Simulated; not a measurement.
# CmO, PBE: a self-consistent calculation at fixed positions

Program: an electronic-structure code (development build), plane waves with its own PAW datasets. The cell matches entry 1528054 of the Crystallography Open Database, at 1.037 times its volume per atom.

## Input

Lengths are in Å, energies in eV and positions fractional. Keys for the starting density, mixing and convergence are left out.

```yaml
crystal:
  lattice:
    - [0.0, 2.576699, 2.576699]
    - [2.576699, 0.0, 2.576699]
    - [2.576699, 2.576699, 0.0]
  atoms:
    - { symbol: Cm, position: [0.0, 0.0, 0.0] }
    - { symbol: O, position: [0.5, 0.5, 0.5] }
kpoints:
  mp_grid: { grid: [6, 6, 6], shift: [0.0, 0.0, 0.0] }
magnetization:
  spin_polarized: false
scf:
  occupations: { method: fermi_dirac }
  lower_state_search: "off"
hamiltonian:
  pseudopotentials: { kind: paw }
  xc: pbe
basis:
  ecutwfc: 420
```

## Result

- Free energy: -16760.0609 eV per cell, -8380.0305 eV per atom (its zero depends on the PAW datasets)
- Energy extrapolated to zero smearing: -16759.8012 eV per cell
- Valence electrons: 24
- k-points at the start of the run: 16
- Spin: not polarised

Electrons near each atom are the smooth valence density's integral over a sphere (radii in Å: Cm 1.40, O 0.95). The spheres may overlap, only waves up to 11 Å⁻¹ are summed, and the values aren't ionic charges.

| Atom | Electrons |
|---|---|
| Cm 1 | 15.48 |
| O 2 | 5.56 |

Long-wave Fourier components of the smooth valence density, as its integral over the cell times exp(-iG·r), in electrons:

| h k l | d, Å | Re | Im |
|---|---|---|---|
| 0 0 1 | 2.975 | 5.14 | 0.00 |
| 0 1 0 | 2.975 | 5.14 | 0.00 |
| 1 0 0 | 2.975 | 5.14 | 0.00 |
| 1 1 1 | 2.975 | 5.14 | 0.00 |
| 0 1 1 | 2.577 | 12.1 | 0.00 |
| 1 0 1 | 2.577 | 12.1 | 0.00 |
| 1 1 0 | 2.577 | 12.1 | 0.00 |
| 0 1 -1 | 1.822 | 7.13 | 0.00 |
| 1 0 -1 | 1.822 | 7.13 | 0.00 |
| 1 1 2 | 1.822 | 7.13 | 0.00 |
| 1 2 1 | 1.822 | 7.13 | 0.00 |
| 1 -1 0 | 1.822 | 7.13 | 0.00 |
| 2 1 1 | 1.822 | 7.13 | 0.00 |
| 0 1 2 | 1.554 | 1.20 | 0.00 |

This state isn't known to be the ground state.
